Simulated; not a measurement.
# ReAg2Br6, r2SCAN: a self-consistent calculation at fixed positions

Program: an electronic-structure code (development build), plane waves with its own PAW datasets. The cell is a known structure type with other elements put in, at an estimated volume. It was generated, and needn't be a real material.

## Input

Lengths are in Å, energies in eV and positions fractional. Keys for the starting density, mixing and convergence are left out.

```yaml
crystal:
  lattice:
    - [6.869082, 0.0, 0.0]
    - [-3.434541, 5.948805, 0.0]
    - [-3.434541, 1.982935, 5.827951]
  atoms:
    - { symbol: Re, position: [0.5, 0.5, 0.5001] }
    - { symbol: Ag, position: [0.7657, 0.2343, 0.297] }
    - { symbol: Ag, position: [0.2343, 0.7657, 0.703] }
    - { symbol: Br, position: [0.37217, 0.26833, 0.25641] }
    - { symbol: Br, position: [0.73167, 0.84743, 0.25641] }
    - { symbol: Br, position: [0.15257, 0.62783, 0.25641] }
    - { symbol: Br, position: [0.62783, 0.73167, 0.74359] }
    - { symbol: Br, position: [0.26833, 0.15257, 0.74359] }
    - { symbol: Br, position: [0.84743, 0.37217, 0.74359] }
kpoints:
  mp_grid: { grid: [3, 3, 3], shift: [0.0, 0.0, 0.5] }
magnetization:
  spin_polarized: false
scf:
  occupations: { method: fermi_dirac, width: 0.0293 }
  lower_state_search: "off"
hamiltonian:
  pseudopotentials: { kind: paw }
  xc: r2scan
basis:
  ecutwfc: 500
```

## Result

- Free energy: -42848.7668 eV per cell, -4760.9741 eV per atom (its zero depends on the PAW datasets)
- Energy extrapolated to zero smearing: -42848.7531 eV per cell
- Valence electrons: 95
- k-points at the start of the run: 14
- Spin: not polarised

Electrons near each atom are the smooth valence density's integral over a sphere (radii in Å: Re 1.40, Ag 1.40, Br 1.40). The spheres may overlap, only waves up to 11 Å⁻¹ are summed, and the values aren't ionic charges.

| Atom | Electrons |
|---|---|
| Re 1 | 13.68 |
| Ag 2 | 17.89 |
| Ag 3 | 17.89 |
| Br 4 | 6.16 |
| Br 5 | 6.16 |
| Br 6 | 6.16 |
| Br 7 | 6.16 |
| Br 8 | 6.16 |
| Br 9 | 6.16 |

Long-wave Fourier components of the smooth valence density, as its integral over the cell times exp(-iG·r), in electrons:

| h k l | d, Å | Re | Im |
|---|---|---|---|
| 0 0 1 | 5.828 | -23.6 | 0.01 |
| 0 1 0 | 5.632 | -11.6 | 0.00 |
| 1 -1 -1 | 5.632 | -11.6 | -0.01 |
| 1 0 0 | 5.632 | -11.6 | 0.00 |
| 0 1 1 | 4.918 | -14.3 | -0.01 |
| 1 0 -1 | 4.918 | -14.3 | 0.01 |
| 1 -1 0 | 4.918 | -14.3 | 0.00 |
| 0 1 -1 | 3.522 | 31.3 | 0.01 |
| 1 0 1 | 3.522 | 31.3 | -0.01 |
| 1 -1 -2 | 3.522 | 31.3 | 0.01 |
| 1 1 0 | 3.434 | 27.5 | 0.00 |
| 1 -2 -1 | 3.434 | 27.5 | 0.01 |
| 2 -1 -1 | 3.434 | 27.5 | 0.01 |
| 0 1 2 | 3.014 | 4.89 | 0.01 |

This state isn't known to be the ground state.
